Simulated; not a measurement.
# U2P2, PBE +U: a self-consistent calculation at fixed positions

Program: an electronic-structure code (development build), plane waves with its own PAW datasets. The cell matches entry 9008759 of the Crystallography Open Database, at 1.020 times its volume per atom.

## Input

Lengths are in Å, energies in eV and positions fractional. Keys for the starting density, mixing and convergence are left out.

```yaml
crystal:
  lattice:
    - [0.0, 2.81302034, 2.81302034]
    - [5.62604067, 0.0, 5.62604067]
    - [2.81302034, 2.81302034, 0.0]
  atoms:
    - { symbol: U, position: [0.0, 0.0, 0.0], spin: 2.0 }
    - { symbol: U, position: [0.0, 0.5, 0.0], spin: 2.0 }
    - { symbol: P, position: [0.5, 0.25, 0.5] }
    - { symbol: P, position: [0.5, 0.75, 0.5] }
kpoints:
  mp_grid: { grid: [6, 3, 6], shift: [0.0, 0.0, 0.0] }
magnetization:
  spin_polarized: true
scf:
  occupations: { method: fermi_dirac }
hamiltonian:
  pseudopotentials: { kind: paw }
  xc: pbe
  hubbard:
    projectors: all-electron-ortho-atomic
    sites: [{ species: U, l: f, u: 8.26, j: 0.41 }]
basis:
  ecutwfc: 420
```

## Result

- Free energy: -29692.6412 eV per cell, -7423.1603 eV per atom (its zero depends on the PAW datasets)
- Energy extrapolated to zero smearing: -29692.6346 eV per cell
- Valence electrons: 38
- k-points at the start of the run: 56 (the crystal's symmetry wasn't imposed)
- Spin: collinear
- Total spin moment of the cell: about 5.9 μB

Electrons near each atom are the smooth valence density's integral over a sphere (radii in Å: U 1.40, P 1.39). The spheres may overlap, only waves up to 11 Å⁻¹ are summed, and the values aren't ionic charges. The spin moments are the program's own, from other spheres that don't overlap.

| Atom | Electrons | Spin moment, μB |
|---|---|---|
| U 1 | 11.05 | 2.62 |
| U 2 | 11.05 | 2.62 |
| P 3 | 4.84 | -0.10 |
| P 4 | 4.84 | -0.10 |

Long-wave Fourier components of the smooth valence density, as the integral over the cell of the density times exp(-iG·r), in electrons:

| h k l | d, Å | Re | Im |
|---|---|---|---|
| 0 0 1 | 3.248 | 8.26 | 0.00 |
| 1 0 0 | 3.248 | 8.26 | 0.00 |
| 1 2 1 | 3.248 | 8.26 | 0.00 |
| 0 2 0 | 3.248 | 8.26 | 0.00 |
| 1 0 1 | 2.813 | 13.3 | 0.00 |
| 0 2 1 | 2.813 | 13.3 | 0.00 |
| 1 2 0 | 2.813 | 13.3 | 0.00 |
| 1 0 -1 | 1.989 | 4.80 | 0.00 |
| 1 2 2 | 1.989 | 4.80 | 0.00 |
| 2 2 1 | 1.989 | 4.80 | 0.00 |
| 0 2 -1 | 1.989 | 4.80 | 0.00 |
| 1 -2 0 | 1.989 | 4.80 | 0.00 |
| 1 4 1 | 1.989 | 4.80 | 0.00 |
| 2 2 2 | 1.696 | 2.30 | 0.00 |

This state isn't known to be the ground state. An open f shell has many self-consistent states, and a run often ends in a higher one.
